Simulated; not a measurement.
# NaInO2, HSE06: a self-consistent calculation at fixed positions

Program: an electronic-structure code (development build), plane waves with its own PAW datasets. The cell is a known structure type with other elements put in, then strained and with its atoms displaced. It was generated, and needn't be a real material.

## Input

Lengths are in Å, energies in eV and positions fractional. Keys for the starting density, mixing and convergence are left out.

```yaml
crystal:
  lattice:
    - [1.5367, 2.603069, -0.009129]
    - [-1.51622, 2.591245, 0.001286]
    - [-0.026049, -1.739796, 5.72652]
  atoms:
    - { symbol: Na, position: [0.004168, 0.038921, 0.046209] }
    - { symbol: In, position: [0.390779, 0.493223, 0.520778] }
    - { symbol: O, position: [0.301474, 0.173024, 0.688842] }
    - { symbol: O, position: [0.803681, 0.703299, 0.31069] }
kpoints:
  mp_grid: { grid: [5, 5, 2], shift: [0, 0, 0] }
magnetization:
  spin_polarized: false
scf:
  occupations: { method: fermi_dirac, width: 0.0217 }
hamiltonian:
  pseudopotentials: { kind: paw }
  xc: hse06
basis:
  ecutwfc: 420
```

## Result

The hybrid ran on the mesh above. Its free energy and density were then corrected to a 7×7×3 mesh, by adding the change that a PBE run showed between the two meshes.

- Free energy: -8220.5307 eV per cell, -2055.1327 eV per atom (its zero depends on the PAW datasets)
- Valence electrons: 34
- k-points at the start of the run: 26
- Spin: not polarised

Electrons near each atom are the smooth valence density's integral over a sphere (radii in Å: Na 1.40, In 1.40, O 0.95). The spheres may overlap, only waves up to 11 Å⁻¹ are summed, and the values aren't ionic charges.

| Atom | Electrons |
|---|---|
| Na 1 | 8.48 |
| In 2 | 13.12 |
| O 3 | 6.02 |
| O 4 | 5.89 |

Long-wave Fourier components of the smooth valence density, as the integral over the cell of the density times exp(-iG·r), in electrons:

| h k l | d, Å | Re | Im |
|---|---|---|---|
| 0 0 1 | 5.724 | -7.28 | -0.94 |
| 0 0 2 | 2.862 | 5.93 | -5.48 |
| 1 0 0 | 2.607 | 1.17 | -4.36 |
| 0 1 0 | 2.595 | 0.21 | -1.53 |
| 1 1 -1 | 2.569 | 4.21 | -4.68 |
| 1 0 -1 | 2.529 | 3.28 | 8.78 |
| 0 1 -1 | 2.506 | 5.30 | -1.53 |
| 1 1 0 | 2.484 | 2.73 | 2.10 |
| 0 1 1 | 2.243 | 16.5 | -1.00 |
| 1 0 1 | 2.242 | 16.6 | -0.96 |
| 1 1 -2 | 2.225 | 14.2 | 6.73 |
| 1 0 -2 | 2.101 | 5.91 | -2.79 |
| 0 1 -2 | 2.080 | 4.01 | 1.81 |
| 1 1 1 | 2.068 | 3.41 | -5.62 |

This state isn't known to be the ground state.
